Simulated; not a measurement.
# F12K2B2, a composed functional: a self-consistent calculation at fixed positions

Program: an electronic-structure code (development build), plane waves with its own PAW datasets. The cell is a known structure type with other elements put in, then strained and with its atoms displaced. It was generated, and needn't be a real material.

## Input

Lengths are in Å, energies in eV and positions fractional. Keys for the starting density, mixing and convergence are left out.

```yaml
crystal:
  lattice:
    - [4.893387, -0.015148, 0.024519]
    - [-0.015148, 4.874065, -0.034406]
    - [0.047571, -0.066754, 9.833818]
  atoms:
    - { symbol: F, position: [0.261704, 0.16389, 0.104525] }
    - { symbol: F, position: [0.107654, 0.726657, 0.906762] }
    - { symbol: F, position: [0.680984, 0.828101, 0.132644] }
    - { symbol: F, position: [0.85876, 0.316335, 0.89193] }
    - { symbol: F, position: [0.758401, 0.12015, 0.603667] }
    - { symbol: F, position: [0.860007, 0.692328, 0.377913] }
    - { symbol: F, position: [0.233512, 0.871672, 0.615613] }
    - { symbol: F, position: [0.094871, 0.280266, 0.383578] }
    - { symbol: F, position: [0.340782, 0.73922, 0.240847] }
    - { symbol: F, position: [0.72593, 0.696353, 0.744968] }
    - { symbol: F, position: [0.721654, 0.259448, 0.256525] }
    - { symbol: F, position: [0.295655, 0.311606, 0.757025] }
    - { symbol: K, position: [0.461798, 0.525585, 0.007365] }
    - { symbol: K, position: [0.497813, 0.504375, 0.504749] }
    - { symbol: B, position: [0.995678, 0.990641, 0.24325] }
    - { symbol: B, position: [0.971384, 0.977867, 0.739802] }
kpoints:
  mp_grid: { grid: [4, 4, 2], shift: [0.5, 0.0, 0.0] }
magnetization:
  spin_polarized: false
scf:
  occupations: { method: fermi_dirac }
  lower_state_search: "off"
hamiltonian:
  pseudopotentials: { kind: paw }
  xc: { exchange: { rpw86: 0.38, b88: 0.62 }, correlation: pbe }
basis:
  ecutwfc: 420
```

## Result

- Free energy: -13133.0277 eV per cell, -820.8142 eV per atom (its zero depends on the PAW datasets)
- Energy extrapolated to zero smearing: -13132.6435 eV per cell
- Valence electrons: 108
- k-points at the start of the run: 16
- Spin: not polarised

Electrons near each atom are the smooth valence density's integral over a sphere (radii in Å: F 0.96, K 1.40, B 1.15). The spheres may overlap, only waves up to 11 Å⁻¹ are summed, and the values aren't ionic charges.

| Atom | Electrons |
|---|---|
| F 1 | 6.51 |
| F 2 | 6.48 |
| F 3 | 6.50 |
| F 4 | 6.43 |
| F 5 | 6.53 |
| F 6 | 6.49 |
| F 7 | 6.54 |
| F 8 | 6.47 |
| F 9 | 6.45 |
| F 10 | 6.52 |
| F 11 | 6.48 |
| F 12 | 6.43 |
| K 13 | 8.06 |
| K 14 | 7.89 |
| B 15 | 1.76 |
| B 16 | 1.92 |

Long-wave Fourier components of the smooth valence density, as its integral over the cell times exp(-iG·r), in electrons:

| h k l | d, Å | Re | Im |
|---|---|---|---|
| 0 0 1 | 9.833 | 0.60 | -1.88 |
| 0 0 2 | 4.916 | -6.87 | -1.74 |
| 1 0 0 | 4.893 | -1.28 | 1.41 |
| 0 1 0 | 4.874 | -7.20 | 2.28 |
| 1 0 1 | 4.398 | -1.30 | -0.74 |
| 0 1 -1 | 4.391 | -2.89 | 3.33 |
| 1 0 -1 | 4.364 | -3.79 | -7.92 |
| 0 1 1 | 4.343 | -2.38 | -0.25 |
| 0 1 -2 | 3.485 | -10.4 | 18.4 |
| 1 0 2 | 3.485 | -6.51 | 14.3 |
| 1 -1 0 | 3.464 | 10.6 | 3.18 |
| 1 0 -2 | 3.451 | -0.31 | -23.2 |
| 1 1 0 | 3.443 | 8.53 | -4.52 |
| 0 1 2 | 3.438 | -4.88 | -20.0 |

This state isn't known to be the ground state.
